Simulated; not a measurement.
# Na4Cd8, r2SCAN: a self-consistent calculation at fixed positions

Program: an electronic-structure code (development build), plane waves with its own PAW datasets. The cell is a known structure type with other elements put in, at an estimated volume, with no exact symmetry. It was generated, and needn't be a real material.

## Input

Lengths are in Å, energies in eV and positions fractional. Keys for the starting density, mixing and convergence are left out.

```yaml
crystal:
  lattice:
    - [5.64317609, -0.0352347, 0.01432567]
    - [-2.85210216, 4.8538574, 0.14200645]
    - [0.02380644, 0.28624861, 9.65136708]
  atoms:
    - { symbol: Na, position: [0.320492, 0.6668, 0.568602] }
    - { symbol: Na, position: [0.692725, 0.330764, 0.064024] }
    - { symbol: Na, position: [0.32149, 0.669777, 0.922583] }
    - { symbol: Na, position: [0.673283, 0.353741, 0.427213] }
    - { symbol: Cd, position: [0.012177, 0.005364, 0.49798] }
    - { symbol: Cd, position: [0.990097, 0.012084, 0.99372] }
    - { symbol: Cd, position: [0.170304, 0.357868, 0.273353] }
    - { symbol: Cd, position: [0.809099, 0.15042, 0.740703] }
    - { symbol: Cd, position: [0.663251, 0.826448, 0.248081] }
    - { symbol: Cd, position: [0.83072, 0.661042, 0.749028] }
    - { symbol: Cd, position: [0.179865, 0.825916, 0.239867] }
    - { symbol: Cd, position: [0.354561, 0.190335, 0.763275] }
kpoints:
  mp_grid: { grid: [4, 4, 2], shift: [0.0, 0.0, 0.5] }
magnetization:
  spin_polarized: false
scf:
  occupations: { method: fermi_dirac }
  lower_state_search: "off"
hamiltonian:
  pseudopotentials: { kind: paw }
  xc: r2scan
basis:
  ecutwfc: 500
```

## Result

- Free energy: -72101.0228 eV per cell, -6008.4186 eV per atom (its zero depends on the PAW datasets)
- Energy extrapolated to zero smearing: -72100.9691 eV per cell
- Valence electrons: 196
- k-points at the start of the run: 16
- Spin: not polarised

Electrons near each atom are the smooth valence density's integral over a sphere (radii in Å: Na 1.40, Cd 1.40). The spheres may overlap, only waves up to 11 Å⁻¹ are summed, and the values aren't ionic charges.

| Atom | Electrons |
|---|---|
| Na 1 | 8.30 |
| Na 2 | 8.30 |
| Na 3 | 8.31 |
| Na 4 | 8.31 |
| Cd 5 | 18.84 |
| Cd 6 | 18.82 |
| Cd 7 | 18.92 |
| Cd 8 | 18.88 |
| Cd 9 | 18.88 |
| Cd 10 | 18.90 |
| Cd 11 | 18.88 |
| Cd 12 | 18.90 |

Long-wave Fourier components of the smooth valence density, as its integral over the cell times exp(-iG·r), in electrons:

| h k l | d, Å | Re | Im |
|---|---|---|---|
| 0 0 1 | 9.638 | -1.02 | 1.11 |
| 1 -1 0 | 4.900 | 29.2 | 2.92 |
| 1 0 0 | 4.845 | 31.3 | 1.39 |
| 0 1 0 | 4.829 | 29.8 | 0.46 |
| 0 0 2 | 4.819 | -47.0 | 5.81 |
| 0 1 1 | 4.426 | 23.0 | 3.49 |
| 1 -1 -1 | 4.414 | -21.8 | -3.74 |
| 1 0 1 | 4.391 | -21.2 | 0.02 |
| 1 -1 1 | 4.323 | 17.6 | 1.41 |
| 1 0 -1 | 4.269 | 18.3 | 4.39 |
| 0 1 -1 | 4.217 | -16.6 | -1.64 |
| 0 1 2 | 3.519 | 15.6 | -7.33 |
| 1 -1 -2 | 3.481 | 9.71 | -6.97 |
| 1 0 2 | 3.478 | 19.3 | -1.86 |

This state isn't known to be the ground state.
